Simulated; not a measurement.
# Se6P2Sb2, a composed functional: a self-consistent calculation at fixed positions

Program: an electronic-structure code (development build), plane waves with its own PAW datasets. The cell is a known structure type with other elements put in, then strained and with its atoms displaced. It was generated, and needn't be a real material.

## Input

Lengths are in Å, energies in eV and positions fractional. Keys for the starting density, mixing and convergence are left out.

```yaml
crystal:
  lattice:
    - [0.185949, 7.272751, 0.186195]
    - [4.227629, -3.407542, 4.483371]
    - [4.332248, 3.621551, -4.411843]
  atoms:
    - { symbol: Se, position: [0.487978, 0.316549, 0.309996] }
    - { symbol: Se, position: [0.497673, 0.695708, 0.692733] }
    - { symbol: P, position: [0.352038, 0.344647, 0.687571] }
    - { symbol: P, position: [0.67591, 0.665509, 0.319274] }
    - { symbol: Sb, position: [0.993191, 0.747221, 0.72903] }
    - { symbol: Sb, position: [0.012957, 0.248017, 0.289263] }
    - { symbol: Se, position: [0.47947, 0.219456, 0.798961] }
    - { symbol: Se, position: [0.999945, 0.226595, 0.772001] }
    - { symbol: Se, position: [0.523352, 0.802822, 0.244989] }
    - { symbol: Se, position: [0.022238, 0.777721, 0.231915] }
kpoints:
  mp_grid: { grid: [3, 3, 3], shift: [0.5, 0.5, 0.5] }
magnetization:
  spin_polarized: false
scf:
  occupations: { method: fermi_dirac, width: 0.0369 }
  lower_state_search: "off"
hamiltonian:
  pseudopotentials: { kind: paw }
  xc: { exchange: { slater: 0.28, b88: 0.72 }, correlation: pbesol }
basis:
  ecutwfc: 420
```

## Result

- Free energy: -47086.7201 eV per cell, -4708.6720 eV per atom (its zero depends on the PAW datasets)
- Energy extrapolated to zero smearing: -47086.7045 eV per cell
- Valence electrons: 136
- k-points at the start of the run: 14
- Spin: not polarised

Electrons near each atom are the smooth valence density's integral over a sphere (radii in Å: Se 1.40, P 1.39, Sb 1.40). The spheres may overlap, only waves up to 11 Å⁻¹ are summed, and the values aren't ionic charges.

| Atom | Electrons |
|---|---|
| Se 1 | 15.11 |
| Se 2 | 15.14 |
| P 3 | 5.39 |
| P 4 | 5.42 |
| Sb 5 | 12.72 |
| Sb 6 | 12.71 |
| Se 7 | 15.13 |
| Se 8 | 15.04 |
| Se 9 | 15.08 |
| Se 10 | 15.09 |

Long-wave Fourier components of the smooth valence density, as its integral over the cell times exp(-iG·r), in electrons:

| h k l | d, Å | Re | Im |
|---|---|---|---|
| 0 1 0 | 6.270 | -2.81 | -0.03 |
| 0 0 1 | 6.175 | -9.82 | -0.26 |
| 1 0 0 | 5.816 | -6.85 | -3.12 |
| 1 0 1 | 5.675 | 11.1 | 0.06 |
| 1 -1 1 | 5.529 | -7.27 | -4.25 |
| 1 -1 0 | 5.402 | 18.7 | 0.19 |
| 0 1 -1 | 4.536 | -4.01 | -0.74 |
| 0 1 1 | 4.275 | 16.2 | -4.49 |
| 1 1 0 | 3.634 | 1.08 | 0.59 |
| 2 -1 1 | 3.629 | -0.40 | 5.30 |
| 1 1 1 | 3.530 | -2.96 | 4.25 |
| 1 0 -1 | 3.524 | 1.58 | -0.60 |
| 1 -1 2 | 3.459 | -1.15 | 0.47 |
| 1 0 2 | 3.430 | -1.47 | -1.33 |

This state isn't known to be the ground state.
